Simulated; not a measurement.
# Tl2Lu2Ag2, r2SCAN: a self-consistent calculation at fixed positions

Program: an electronic-structure code (development build), plane waves with its own PAW datasets. The cell is a known structure type with other elements put in, then strained and with its atoms displaced. It was generated, and needn't be a real material.

## Input

Lengths are in Å, energies in eV and positions fractional. Keys for the starting density, mixing and convergence are left out.

```yaml
crystal:
  lattice:
    - [4.857295, -0.019476, 0.010232]
    - [-2.445514, 4.121583, -0.031767]
    - [0.015965, -0.048017, 7.481001]
  atoms:
    - { symbol: Tl, position: [0.332056, 0.660507, 0.269362] }
    - { symbol: Tl, position: [0.67475, 0.342903, 0.782032] }
    - { symbol: Lu, position: [0.004192, 0.006151, 0.001111] }
    - { symbol: Lu, position: [0.996449, 0.993022, 0.498285] }
    - { symbol: Ag, position: [0.335885, 0.650408, 0.685859] }
    - { symbol: Ag, position: [0.66402, 0.34352, 0.185561] }
kpoints:
  mp_grid: { grid: [4, 5, 3], shift: [0.0, 0.5, 0.0] }
magnetization:
  spin_polarized: false
scf:
  occupations: { method: fermi_dirac }
  lower_state_search: "off"
hamiltonian:
  pseudopotentials: { kind: paw }
  xc: r2scan
basis:
  ecutwfc: 500
```

## Result

- Free energy: -67613.7811 eV per cell, -11268.9635 eV per atom (its zero depends on the PAW datasets)
- Energy extrapolated to zero smearing: -67613.7206 eV per cell
- Valence electrons: 114
- k-points at the start of the run: 31
- Spin: not polarised

Electrons near each atom are the smooth valence density's integral over a sphere (radii in Å: Tl 1.40, Lu 1.40, Ag 1.40). The spheres may overlap, only waves up to 11 Å⁻¹ are summed, and the values aren't ionic charges.

| Atom | Electrons |
|---|---|
| Tl 1 | 11.44 |
| Tl 2 | 11.44 |
| Lu 3 | 22.69 |
| Lu 4 | 22.67 |
| Ag 5 | 18.13 |
| Ag 6 | 18.15 |

Long-wave Fourier components of the smooth valence density, as its integral over the cell times exp(-iG·r), in electrons:

| h k l | d, Å | Re | Im |
|---|---|---|---|
| 0 0 1 | 7.481 | 0.95 | -0.54 |
| 1 -1 0 | 4.197 | 18.5 | 0.15 |
| 1 0 0 | 4.167 | 15.5 | 0.10 |
| 0 1 0 | 4.112 | 12.5 | -0.12 |
| 0 0 2 | 3.740 | 2.05 | -15.5 |
| 1 -1 1 | 3.676 | -10.1 | -12.0 |
| 1 0 -1 | 3.645 | -8.31 | 11.1 |
| 1 -1 -1 | 3.644 | 9.01 | -12.0 |
| 1 0 1 | 3.636 | 7.78 | 11.1 |
| 0 1 -1 | 3.623 | 7.55 | -12.2 |
| 0 1 1 | 3.584 | -7.95 | -13.8 |
| 1 -1 2 | 2.807 | 46.4 | 4.60 |
| 1 0 -2 | 2.788 | 47.7 | -6.95 |
| 0 1 -2 | 2.785 | 48.0 | -7.85 |

This state isn't known to be the ground state.
